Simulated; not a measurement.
# Mg2Ti2O6, revPBE +U: a self-consistent calculation at fixed positions

Program: an electronic-structure code (development build), plane waves with its own PAW datasets. The cell matches entry 9011261 of the Crystallography Open Database, at 0.971 times its volume per atom.

## Input

Lengths are in Å, energies in eV and positions fractional. Keys for the starting density, mixing and convergence are left out.

```yaml
crystal:
  lattice:
    - [2.50238525, 1.4447535, 4.5872327]
    - [-2.50238525, 1.4447535, 4.5872327]
    - [0.0, -2.88950699, 4.5872327]
  atoms:
    - { symbol: Mg, position: [0.3557, 0.3557, 0.3557] }
    - { symbol: Mg, position: [0.6443, 0.6443, 0.6443] }
    - { symbol: Ti, position: [0.1451, 0.1451, 0.1451] }
    - { symbol: Ti, position: [0.8549, 0.8549, 0.8549] }
    - { symbol: O, position: [0.56226, 0.9519, 0.22489] }
    - { symbol: O, position: [0.22489, 0.56226, 0.9519] }
    - { symbol: O, position: [0.9519, 0.22489, 0.56226] }
    - { symbol: O, position: [0.43774, 0.0481, 0.77511] }
    - { symbol: O, position: [0.77511, 0.43774, 0.0481] }
    - { symbol: O, position: [0.0481, 0.77511, 0.43774] }
kpoints:
  mp_grid: { grid: [4, 4, 4], shift: [0.5, 0.5, 0.5] }
magnetization:
  spin_polarized: false
scf:
  occupations: { method: fermi_dirac, width: 0.1122 }
hamiltonian:
  pseudopotentials: { kind: paw }
  xc: revpbe
  hubbard:
    projectors: all-electron-ortho-atomic
    sites: [{ species: Ti, l: d, u_eff: 6.4 }]
basis:
  ecutwfc: 420
```

## Result

- Free energy: -12272.7796 eV per cell, -1227.2780 eV per atom (its zero depends on the PAW datasets)
- Energy extrapolated to zero smearing: -12272.7796 eV per cell
- Valence electrons: 80
- k-points at the start of the run: 12
- Spin: not polarised

Electrons near each atom are the smooth valence density's integral over a sphere (radii in Å: Mg 1.40, Ti 1.40, O 0.95). The spheres may overlap, only waves up to 11 Å⁻¹ are summed, and the values aren't ionic charges.

| Atom | Electrons |
|---|---|
| Mg 1 | 9.71 |
| Mg 2 | 9.71 |
| Ti 3 | 12.16 |
| Ti 4 | 12.16 |
| O 5 | 5.85 |
| O 6 | 5.85 |
| O 7 | 5.85 |
| O 8 | 5.85 |
| O 9 | 5.85 |
| O 10 | 5.85 |

Eigenvalues of the Hubbard occupation matrices (for one spin):

- Ti 3 3d: 0.14 0.15 0.15 0.30 0.30
- Ti 4 3d: 0.14 0.15 0.15 0.30 0.30

Long-wave Fourier components of the smooth valence density, as its integral over the cell times exp(-iG·r), in electrons:

| h k l | d, Å | Re | Im |
|---|---|---|---|
| 1 1 1 | 4.587 | -3.91 | 0.00 |
| 0 0 1 | 4.134 | 2.72 | 0.00 |
| 0 1 0 | 4.134 | 2.72 | 0.00 |
| 1 0 0 | 4.134 | 2.72 | 0.00 |
| 1 1 0 | 3.667 | -11.0 | 0.00 |
| 0 1 1 | 3.667 | -11.0 | 0.00 |
| 1 0 1 | 3.667 | -11.0 | 0.00 |
| 1 2 1 | 2.695 | -20.8 | 0.00 |
| 2 1 1 | 2.695 | -20.8 | 0.00 |
| 1 1 2 | 2.695 | -20.8 | 0.00 |
| 0 1 -1 | 2.502 | 13.8 | 0.00 |
| 1 0 -1 | 2.502 | 13.8 | 0.00 |
| 1 -1 0 | 2.502 | 13.8 | 0.00 |
| 2 2 1 | 2.324 | -0.57 | 0.00 |

This state isn't known to be the ground state.
